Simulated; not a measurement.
# F12Sb2Mn, PBE: a self-consistent calculation at fixed positions

Program: an electronic-structure code (development build), plane waves with its own PAW datasets. The cell is strained, with displaced atoms. It was generated, and needn't be a real material. It carries a charge of -1 e.

## Input

Lengths are in Å, energies in eV and positions fractional. Keys for the starting density, mixing and convergence are left out.

```yaml
crystal:
  lattice:
    - [5.202466, 0.017544, 0.033512]
    - [2.590084, 4.979703, 0.03856]
    - [0.193355, 2.759624, 8.5987]
  atoms:
    - { symbol: F, position: [0.964224, 0.243495, 0.554899] }
    - { symbol: F, position: [0.050459, 0.749518, 0.444302] }
    - { symbol: F, position: [0.967523, 0.241569, 0.862706] }
    - { symbol: F, position: [0.037554, 0.749891, 0.142664] }
    - { symbol: Sb, position: [0.228422, 0.983612, 0.767836] }
    - { symbol: Sb, position: [0.769545, 0.000604, 0.241471] }
    - { symbol: F, position: [0.50824, 0.763595, 0.927488] }
    - { symbol: F, position: [0.476766, 0.224819, 0.057387] }
    - { symbol: Mn, position: [0.477795, 0.526564, 0.489219], spin: 4.5 }
    - { symbol: F, position: [0.450979, 0.771556, 0.634844] }
    - { symbol: F, position: [0.52771, 0.209624, 0.377387] }
    - { symbol: F, position: [0.058469, 0.766483, 0.804962] }
    - { symbol: F, position: [0.932845, 0.242325, 0.220393] }
    - { symbol: F, position: [0.411802, 0.236134, 0.690636] }
    - { symbol: F, position: [0.579348, 0.763041, 0.313708] }
kpoints:
  mp_grid: { grid: [4, 4, 2], shift: [0.5, 0.0, 0.5] }
magnetization:
  spin_polarized: true
scf:
  occupations: { method: fermi_dirac }
hamiltonian:
  pseudopotentials: { kind: paw }
  xc: pbe
total_charge: -1
basis:
  ecutwfc: 420
```

## Result

- Free energy: -26562.9223 eV per cell, -1770.8615 eV per atom (its zero depends on the PAW datasets)
- Energy extrapolated to zero smearing: -26562.8730 eV per cell
- Valence electrons: 130
- k-points at the start of the run: 16
- Spin: collinear
- Total spin moment of the cell: about 4.6 μB

Electrons near each atom are the smooth valence density's integral over a sphere (radii in Å: F 0.96, Sb 1.40, Mn 1.40). The spheres may overlap, only waves up to 11 Å⁻¹ are summed, and the values aren't ionic charges. The spin moments are the program's own, from other spheres that don't overlap.

| Atom | Electrons | Spin moment, μB |
|---|---|---|
| F 1 | 6.70 | 0.02 |
| F 2 | 6.76 | 0.03 |
| F 3 | 6.74 | 0.00 |
| F 4 | 6.74 | -0.03 |
| Sb 5 | 14.64 | 0.00 |
| Sb 6 | 14.05 | -0.04 |
| F 7 | 6.81 | 0.00 |
| F 8 | 6.70 | -0.03 |
| Mn 9 | 14.21 | 3.92 |
| F 10 | 6.79 | 0.03 |
| F 11 | 6.76 | 0.00 |
| F 12 | 6.82 | 0.00 |
| F 13 | 6.75 | -0.03 |
| F 14 | 6.73 | 0.02 |
| F 15 | 6.78 | 0.02 |

Long-wave Fourier components of the smooth valence density, as the integral over the cell of the density times exp(-iG·r), in electrons:

| h k l | d, Å | Re | Im |
|---|---|---|---|
| 0 0 1 | 8.585 | -14.3 | -0.53 |
| 0 1 1 | 4.819 | 12.2 | -0.42 |
| 0 1 0 | 4.726 | 17.0 | 3.22 |
| 1 0 0 | 4.572 | -8.76 | -3.83 |
| 1 1 0 | 4.541 | 19.2 | -0.45 |
| 1 1 1 | 4.340 | 16.5 | 1.73 |
| 0 0 2 | 4.293 | -13.7 | 5.75 |
| 1 0 -1 | 4.260 | -17.5 | 1.05 |
| 1 0 1 | 3.843 | 40.8 | 1.20 |
| 0 1 2 | 3.821 | -39.3 | 0.53 |
| 1 1 -1 | 3.752 | -37.6 | -0.81 |
| 0 1 -1 | 3.686 | 13.6 | -1.84 |
| 1 1 2 | 3.433 | 13.1 | 3.25 |
| 1 0 -2 | 3.343 | -13.2 | -1.43 |

This state isn't known to be the ground state.
